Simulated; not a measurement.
# Pd2Ca2In2, RPBE: a self-consistent calculation at fixed positions

Program: an electronic-structure code (development build), plane waves with its own PAW datasets. The cell is a known structure type with other elements put in, at an estimated volume. It was generated, and needn't be a real material.

## Input

Lengths are in Å, energies in eV and positions fractional. Keys for the starting density, mixing and convergence are left out.

```yaml
crystal:
  lattice:
    - [2.22480415, 3.8534719, 0.0]
    - [-2.22480415, 3.8534719, 0.0]
    - [0.0, 0.0, 7.52453507]
  atoms:
    - { symbol: Pd, position: [0.3333, 0.3334, 0.25] }
    - { symbol: Pd, position: [0.6666, 0.6667, 0.75] }
    - { symbol: Ca, position: [0.0, 0.0, 0.0] }
    - { symbol: Ca, position: [0.0, 0.0, 0.5] }
    - { symbol: In, position: [0.3333, 0.3334, 0.75] }
    - { symbol: In, position: [0.6666, 0.6667, 0.25] }
kpoints:
  mp_grid: { grid: [5, 5, 3], shift: [0.0, 0.0, 0.5] }
magnetization:
  spin_polarized: false
scf:
  occupations: { method: gaussian, width: 0.1508 }
  lower_state_search: "off"
hamiltonian:
  pseudopotentials: { kind: paw }
  xc: rpbe
basis:
  ecutwfc: 420
```

## Result

- Free energy: -28818.7664 eV per cell, -4803.1277 eV per atom (its zero depends on the PAW datasets)
- Energy extrapolated to zero smearing: -28818.7447 eV per cell
- Valence electrons: 82
- k-points at the start of the run: 18
- Spin: not polarised

Electrons near each atom are the smooth valence density's integral over a sphere (radii in Å: Pd 1.40, Ca 1.40, In 1.40). The spheres may overlap, only waves up to 11 Å⁻¹ are summed, and the values aren't ionic charges.

| Atom | Electrons |
|---|---|
| Pd 1 | 17.44 |
| Pd 2 | 17.44 |
| Ca 3 | 8.50 |
| Ca 4 | 8.50 |
| In 5 | 11.73 |
| In 6 | 11.73 |

Long-wave Fourier components of the smooth valence density, as its integral over the cell times exp(-iG·r), in electrons:

| h k l | d, Å | Re | Im |
|---|---|---|---|
| 0 1 0 | 3.853 | -9.38 | 0.01 |
| 1 0 0 | 3.853 | -9.38 | -0.01 |
| 1 1 0 | 3.853 | -9.37 | 0.00 |
| 0 0 2 | 3.762 | -31.9 | 0.00 |
| 0 1 1 | 3.430 | -7.70 | 0.00 |
| 0 1 -1 | 3.430 | 7.70 | 0.00 |
| 1 0 1 | 3.430 | -7.70 | 0.00 |
| 1 0 -1 | 3.430 | 7.70 | 0.00 |
| 1 1 1 | 3.430 | 7.70 | 0.00 |
| 1 1 -1 | 3.430 | -7.70 | 0.00 |
| 1 0 2 | 2.692 | 27.5 | 0.01 |
| 1 0 -2 | 2.692 | 27.5 | 0.01 |
| 0 1 2 | 2.692 | 27.5 | -0.01 |
| 0 1 -2 | 2.692 | 27.5 | -0.01 |

This state isn't known to be the ground state.
